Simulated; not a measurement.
# Na2O8V2Ca2, a composed functional +U: a self-consistent calculation at fixed positions

Program: an electronic-structure code (development build), plane waves with its own PAW datasets. The cell matches entry 1542196 of the Crystallography Open Database, at 1.000 times its volume per atom.

## Input

Lengths are in Å, energies in eV and positions fractional. Keys for the starting density, mixing and convergence are left out.

```yaml
crystal:
  lattice:
    - [2.93, 4.6275, 0.0]
    - [2.93, -4.6275, 0.0]
    - [0.0, 0.0, -7.124]
  atoms:
    - { symbol: Na, position: [0.5, 0.5, 0.0] }
    - { symbol: Na, position: [0.5, 0.5, 0.5] }
    - { symbol: O, position: [0.25, 0.75, 0.44] }
    - { symbol: O, position: [0.75, 0.25, 0.94] }
    - { symbol: O, position: [0.75, 0.25, 0.56] }
    - { symbol: O, position: [0.25, 0.75, 0.06] }
    - { symbol: O, position: [0.71, 0.82, 0.75] }
    - { symbol: O, position: [0.29, 0.18, 0.25] }
    - { symbol: O, position: [0.82, 0.71, 0.25] }
    - { symbol: O, position: [0.18, 0.29, 0.75] }
    - { symbol: V, position: [0.848, 0.152, 0.75] }
    - { symbol: V, position: [0.152, 0.848, 0.25] }
    - { symbol: Ca, position: [0.17, 0.83, 0.75] }
    - { symbol: Ca, position: [0.83, 0.17, 0.25] }
kpoints:
  mp_grid: { grid: [4, 4, 3], shift: [0.0, 0.0, 0.0] }
magnetization:
  spin_polarized: false
scf:
  occupations: { method: fermi_dirac }
  lower_state_search: "off"
hamiltonian:
  pseudopotentials: { kind: paw }
  xc: { exchange: rpw86, correlation: none }
  hubbard:
    projectors: all-electron-ortho-atomic
    sites: [{ species: V, l: d, u_eff: 4.75 }]
basis:
  ecutwfc: 420
```

## Result

- Free energy: -16940.3023 eV per cell, -1210.0216 eV per atom (its zero depends on the PAW datasets)
- Energy extrapolated to zero smearing: -16940.3023 eV per cell
- Valence electrons: 112
- k-points at the start of the run: 14
- Spin: not polarised

Electrons near each atom are the smooth valence density's integral over a sphere (radii in Å: Na 1.40, O 0.95, V 1.40, Ca 1.40). The spheres may overlap, only waves up to 11 Å⁻¹ are summed, and the values aren't ionic charges.

| Atom | Electrons |
|---|---|
| Na 1 | 8.41 |
| Na 2 | 8.41 |
| O 3 | 5.82 |
| O 4 | 5.82 |
| O 5 | 5.82 |
| O 6 | 5.82 |
| O 7 | 5.80 |
| O 8 | 5.80 |
| O 9 | 5.80 |
| O 10 | 5.80 |
| V 11 | 16.02 |
| V 12 | 16.02 |
| Ca 13 | 8.43 |
| Ca 14 | 8.43 |

Eigenvalues of the Hubbard occupation matrices (for one spin):

- V 11 3d: 0.28 0.29 0.37 0.37 0.37
- V 12 3d: 0.28 0.29 0.37 0.37 0.37

Long-wave Fourier components of the smooth valence density, as its integral over the cell times exp(-iG·r), in electrons:

| h k l | d, Å | Re | Im |
|---|---|---|---|
| 0 1 0 | 4.951 | 5.70 | 0.00 |
| 1 0 0 | 4.951 | 5.70 | 0.00 |
| 1 -1 0 | 4.628 | -4.32 | 0.00 |
| 1 0 1 | 4.066 | -12.2 | 0.00 |
| 1 0 -1 | 4.066 | 12.2 | 0.00 |
| 0 1 1 | 4.066 | 12.2 | 0.00 |
| 0 1 -1 | 4.066 | -12.2 | 0.00 |
| 1 -1 1 | 3.881 | -19.8 | 0.00 |
| 1 -1 -1 | 3.881 | 19.8 | 0.00 |
| 0 0 2 | 3.562 | -21.8 | 0.00 |
| 1 1 0 | 2.930 | 40.6 | 0.00 |
| 1 0 2 | 2.891 | -29.2 | 0.00 |
| 1 0 -2 | 2.891 | -29.2 | 0.00 |
| 0 1 2 | 2.891 | -29.2 | 0.00 |

This state isn't known to be the ground state.
